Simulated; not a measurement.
# PIr2, PBE: a self-consistent calculation at fixed positions

Program: an electronic-structure code (development build), plane waves with its own PAW datasets. The cell matches entry 1011371 of the Crystallography Open Database, at 1.032 times its volume per atom.

## Input

Lengths are in Å, energies in eV and positions fractional. Keys for the starting density, mixing and convergence are left out.

```yaml
crystal:
  lattice:
    - [0.0, 2.796759, 2.796759]
    - [2.796759, 0.0, 2.796759]
    - [2.796759, 2.796759, 0.0]
  atoms:
    - { symbol: P, position: [0.0, 0.0, 0.0] }
    - { symbol: Ir, position: [0.25, 0.25, 0.25] }
    - { symbol: Ir, position: [0.75, 0.75, 0.75] }
kpoints:
  mp_grid: { grid: [6, 6, 6], shift: [0.0, 0.0, 0.0] }
magnetization:
  spin_polarized: false
scf:
  occupations: { method: gaussian, width: 0.0256 }
  lower_state_search: "off"
hamiltonian:
  pseudopotentials: { kind: paw }
  xc: pbe
basis:
  ecutwfc: 420
```

## Result

- Free energy: -24627.4732 eV per cell, -8209.1577 eV per atom (its zero depends on the PAW datasets)
- Energy extrapolated to zero smearing: -24627.4728 eV per cell
- Valence electrons: 39
- k-points at the start of the run: 16
- Spin: not polarised

Electrons near each atom are the smooth valence density's integral over a sphere (radii in Å: P 1.39, Ir 1.40). The spheres may overlap, only waves up to 11 Å⁻¹ are summed, and the values aren't ionic charges.

| Atom | Electrons |
|---|---|
| P 1 | 5.61 |
| Ir 2 | 16.28 |
| Ir 3 | 16.28 |

Long-wave Fourier components of the smooth valence density, as its integral over the cell times exp(-iG·r), in electrons:

| h k l | d, Å | Re | Im |
|---|---|---|---|
| 0 0 1 | 3.229 | 1.98 | 0.00 |
| 0 1 0 | 3.229 | 1.98 | 0.00 |
| 1 0 0 | 3.229 | 1.98 | 0.00 |
| 1 1 1 | 3.229 | 1.98 | 0.00 |
| 0 1 1 | 2.797 | -17.0 | 0.00 |
| 1 0 1 | 2.797 | -17.0 | 0.00 |
| 1 1 0 | 2.797 | -17.0 | 0.00 |
| 0 1 -1 | 1.978 | 11.4 | 0.00 |
| 1 0 -1 | 1.978 | 11.4 | 0.00 |
| 1 1 2 | 1.978 | 11.4 | 0.00 |
| 1 -1 0 | 1.978 | 11.4 | 0.00 |
| 1 2 1 | 1.978 | 11.4 | 0.00 |
| 2 1 1 | 1.978 | 11.4 | 0.00 |
| 0 1 2 | 1.687 | -0.17 | 0.00 |

This state isn't known to be the ground state.
